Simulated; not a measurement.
# Eu4Nb4O12, PBEsol: a self-consistent calculation at fixed positions

Program: an electronic-structure code (development build), plane waves with its own PAW datasets. The cell is strained, with displaced atoms. It was generated, and needn't be a real material.

## Input

Lengths are in Å, energies in eV and positions fractional. Keys for the starting density, mixing and convergence are left out.

```yaml
crystal:
  lattice:
    - [2.705923, 3.724146, 2.944529]
    - [5.782762, -7.689055, -0.030538]
    - [2.712122, 3.706888, -2.926367]
  atoms:
    - { symbol: Eu, position: [0.614139, 0.373965, 0.638742] }
    - { symbol: Eu, position: [0.110229, 0.858027, 0.106234] }
    - { symbol: Eu, position: [0.875108, 0.120337, 0.839047] }
    - { symbol: Eu, position: [0.367321, 0.628799, 0.376558] }
    - { symbol: Nb, position: [0.504032, 0.011691, 0.509474] }
    - { symbol: Nb, position: [0.98264, 0.493399, 0.987831] }
    - { symbol: Nb, position: [0.288585, 0.253664, 0.248231] }
    - { symbol: Nb, position: [0.758357, 0.740725, 0.732204] }
    - { symbol: O, position: [0.11249, 0.387564, 0.138921] }
    - { symbol: O, position: [0.606699, 0.88721, 0.624748] }
    - { symbol: O, position: [0.401778, 0.118403, 0.34517] }
    - { symbol: O, position: [0.90136, 0.633479, 0.848985] }
    - { symbol: O, position: [0.354868, 0.118511, 0.865466] }
    - { symbol: O, position: [0.864975, 0.643463, 0.358713] }
    - { symbol: O, position: [0.897951, 0.114974, 0.374642] }
    - { symbol: O, position: [0.370293, 0.614591, 0.908774] }
    - { symbol: O, position: [0.139527, 0.35993, 0.622373] }
    - { symbol: O, position: [0.63097, 0.868666, 0.125863] }
    - { symbol: O, position: [0.626373, 0.367607, 0.100635] }
    - { symbol: O, position: [0.097469, 0.879598, 0.630783] }
kpoints:
  mp_grid: { grid: [4, 2, 4], shift: [0.5, 0.0, 0.0] }
magnetization:
  spin_polarized: false
scf:
  occupations: { method: fermi_dirac }
  lower_state_search: "off"
hamiltonian:
  pseudopotentials: { kind: paw }
  xc: pbesol
basis:
  ecutwfc: 420
```

## Result

- Free energy: -59366.2153 eV per cell, -2968.3108 eV per atom (its zero depends on the PAW datasets)
- Energy extrapolated to zero smearing: -59364.5452 eV per cell
- Valence electrons: 192
- k-points at the start of the run: 16
- Spin: not polarised

Electrons near each atom are the smooth valence density's integral over a sphere (radii in Å: Eu 1.40, Nb 1.40, O 0.95). The spheres may overlap, only waves up to 11 Å⁻¹ are summed, and the values aren't ionic charges.

| Atom | Electrons |
|---|---|
| Eu 1 | 14.82 |
| Eu 2 | 14.76 |
| Eu 3 | 14.79 |
| Eu 4 | 14.78 |
| Nb 5 | 12.85 |
| Nb 6 | 12.46 |
| Nb 7 | 12.53 |
| Nb 8 | 12.52 |
| O 9 | 5.78 |
| O 10 | 5.87 |
| O 11 | 5.94 |
| O 12 | 5.92 |
| O 13 | 5.76 |
| O 14 | 5.75 |
| O 15 | 5.70 |
| O 16 | 5.70 |
| O 17 | 5.74 |
| O 18 | 5.67 |
| O 19 | 5.85 |
| O 20 | 5.73 |

Long-wave Fourier components of the smooth valence density, as its integral over the cell times exp(-iG·r), in electrons:

| h k l | d, Å | Re | Im |
|---|---|---|---|
| 0 1 0 | 9.203 | 0.04 | 0.76 |
| 1 0 0 | 4.888 | -0.01 | 0.89 |
| 0 0 1 | 4.879 | -0.26 | 4.39 |
| 1 -1 0 | 4.649 | 1.15 | -4.08 |
| 0 1 -1 | 4.622 | -6.52 | -0.36 |
| 0 2 0 | 4.601 | -2.34 | -1.42 |
| 1 -1 1 | 4.513 | -1.62 | -3.71 |
| 1 0 1 | 4.398 | -1.08 | 2.58 |
| 0 1 1 | 4.054 | -7.64 | 3.58 |
| 1 1 0 | 4.047 | -7.20 | 7.73 |
| 1 -2 1 | 3.777 | 6.51 | -6.60 |
| 1 -2 0 | 3.669 | 0.04 | 0.49 |
| 0 2 -1 | 3.646 | 0.25 | 0.83 |
| 1 1 1 | 3.583 | 4.19 | 1.95 |

This state isn't known to be the ground state.
